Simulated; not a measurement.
# S2Ir4, a composed functional: a self-consistent calculation at fixed positions

Program: an electronic-structure code (development build), plane waves with its own PAW datasets. The cell is a known structure type with other elements put in, then strained and with its atoms displaced. It was generated, and needn't be a real material.

## Input

Lengths are in Å, energies in eV and positions fractional. Keys for the starting density, mixing and convergence are left out.

```yaml
crystal:
  lattice:
    - [-0.053305, 3.658281, 3.557946]
    - [3.476513, -0.012414, 3.517055]
    - [3.541518, 3.682395, -0.077419]
  atoms:
    - { symbol: S, position: [0.004892, 0.013087, 0.008294] }
    - { symbol: S, position: [0.259438, 0.277655, 0.289193] }
    - { symbol: Ir, position: [0.644907, 0.628788, 0.588127] }
    - { symbol: Ir, position: [0.051552, 0.588104, 0.67422] }
    - { symbol: Ir, position: [0.640714, 0.587196, 0.162866] }
    - { symbol: Ir, position: [0.613732, 0.128467, 0.663959] }
kpoints:
  mp_grid: { grid: [4, 5, 4], shift: [0.0, 0.0, 0.0] }
magnetization:
  spin_polarized: false
scf:
  occupations: { method: tetrahedron }
  lower_state_search: "off"
hamiltonian:
  pseudopotentials: { kind: paw }
  xc: { exchange: { b88: 0.57, rpbe: 0.43 }, correlation: lyp }
basis:
  ecutwfc: 420
```

## Result

- Free energy: -49602.2297 eV per cell, -8267.0383 eV per atom (its zero depends on the PAW datasets)
- Valence electrons: 80
- k-points at the start of the run: 42
- Spin: not polarised

Electrons near each atom are the smooth valence density's integral over a sphere (radii in Å: S 1.32, Ir 1.40). The spheres may overlap, only waves up to 11 Å⁻¹ are summed, and the values aren't ionic charges.

| Atom | Electrons |
|---|---|
| S 1 | 5.13 |
| S 2 | 5.17 |
| Ir 3 | 16.66 |
| Ir 4 | 16.58 |
| Ir 5 | 16.47 |
| Ir 6 | 16.33 |

Long-wave Fourier components of the smooth valence density, as its integral over the cell times exp(-iG·r), in electrons:

| h k l | d, Å | Re | Im |
|---|---|---|---|
| 0 0 1 | 4.216 | -13.7 | 14.1 |
| 1 0 0 | 4.179 | -9.75 | 20.2 |
| 0 1 0 | 4.112 | -18.2 | 9.08 |
| 1 1 1 | 4.094 | -11.5 | -14.1 |
| 1 0 1 | 3.676 | 1.44 | 0.14 |
| 1 1 0 | 3.575 | -7.95 | -2.07 |
| 0 1 1 | 3.534 | 4.73 | 0.79 |
| 0 1 -1 | 2.576 | 3.35 | -3.41 |
| 1 0 -1 | 2.556 | 5.16 | -7.01 |
| 1 1 2 | 2.552 | 3.15 | -4.32 |
| 2 1 1 | 2.550 | 6.00 | -9.93 |
| 1 -1 0 | 2.544 | 3.33 | -6.03 |
| 1 2 1 | 2.473 | 1.66 | 5.50 |
| 1 0 2 | 2.218 | 12.3 | 6.86 |

This state isn't known to be the ground state.
